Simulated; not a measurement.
# O3NbCu, HSE06: a self-consistent calculation at fixed positions

Program: an electronic-structure code (development build), plane waves with its own PAW datasets. The cell is a known structure type with other elements put in, then strained and with its atoms displaced. It was generated, and needn't be a real material.

## Input

Lengths are in Å, energies in eV and positions fractional. Keys for the starting density, mixing and convergence are left out.

```yaml
crystal:
  lattice:
    - [5.20019, 0.000505, -9.8e-05]
    - [2.487296, 5.082657, -0.001533]
    - [-2.520411, 1.199472, 4.325345]
  atoms:
    - { symbol: O, position: [0.342169, 0.213542, 0.969112] }
    - { symbol: Nb, position: [0.211779, 0.944055, 0.848972] }
    - { symbol: O, position: [0.019884, 0.771634, 0.56519] }
    - { symbol: O, position: [0.261062, 0.788125, 0.20396] }
    - { symbol: Cu, position: [0.208531, 0.426937, 0.36299] }
kpoints:
  mp_grid: { grid: [3, 2, 3], shift: [0, 0, 0] }
magnetization:
  spin_polarized: false
scf:
  occupations: { method: fermi_dirac }
hamiltonian:
  pseudopotentials: { kind: paw }
  xc: hse06
basis:
  ecutwfc: 420
```

## Result

The hybrid ran on the mesh above. Its free energy and density were then corrected to a 5×4×4 mesh, by adding the change that a PBE run showed between the two meshes.

- Free energy: -12875.7232 eV per cell, -2575.1446 eV per atom (its zero depends on the PAW datasets)
- Valence electrons: 50
- k-points at the start of the run: 10
- Spin: not polarised

Electrons near each atom are the smooth valence density's integral over a sphere (radii in Å: O 0.95, Nb 1.40, Cu 1.40). The spheres may overlap, only waves up to 11 Å⁻¹ are summed, and the values aren't ionic charges.

| Atom | Electrons |
|---|---|
| O 1 | 5.59 |
| Nb 2 | 11.75 |
| O 3 | 5.63 |
| O 4 | 5.59 |
| Cu 5 | 17.85 |

Long-wave Fourier components of the smooth valence density, as the integral over the cell of the density times exp(-iG·r), in electrons:

| h k l | d, Å | Re | Im |
|---|---|---|---|
| 0 1 0 | 4.898 | -2.89 | 1.31 |
| 0 0 1 | 4.326 | -3.66 | -7.35 |
| 1 0 -1 | 4.284 | -0.40 | -0.57 |
| 1 1 0 | 4.283 | -4.53 | 10.6 |
| 1 0 0 | 3.925 | 8.15 | -33.9 |
| 1 1 -1 | 3.799 | -5.66 | -21.3 |
| 0 1 1 | 3.782 | 10.7 | 14.0 |
| 0 1 -1 | 2.883 | 16.1 | -15.6 |
| 1 -1 -1 | 2.850 | -18.2 | -14.2 |
| 1 2 0 | 2.801 | 16.7 | 0.77 |
| 1 1 1 | 2.612 | 12.7 | -6.63 |
| 2 1 -1 | 2.599 | -12.6 | -5.77 |
| 1 0 -2 | 2.574 | -16.9 | 2.44 |
| 1 -1 0 | 2.510 | 0.93 | 0.09 |

This state isn't known to be the ground state.
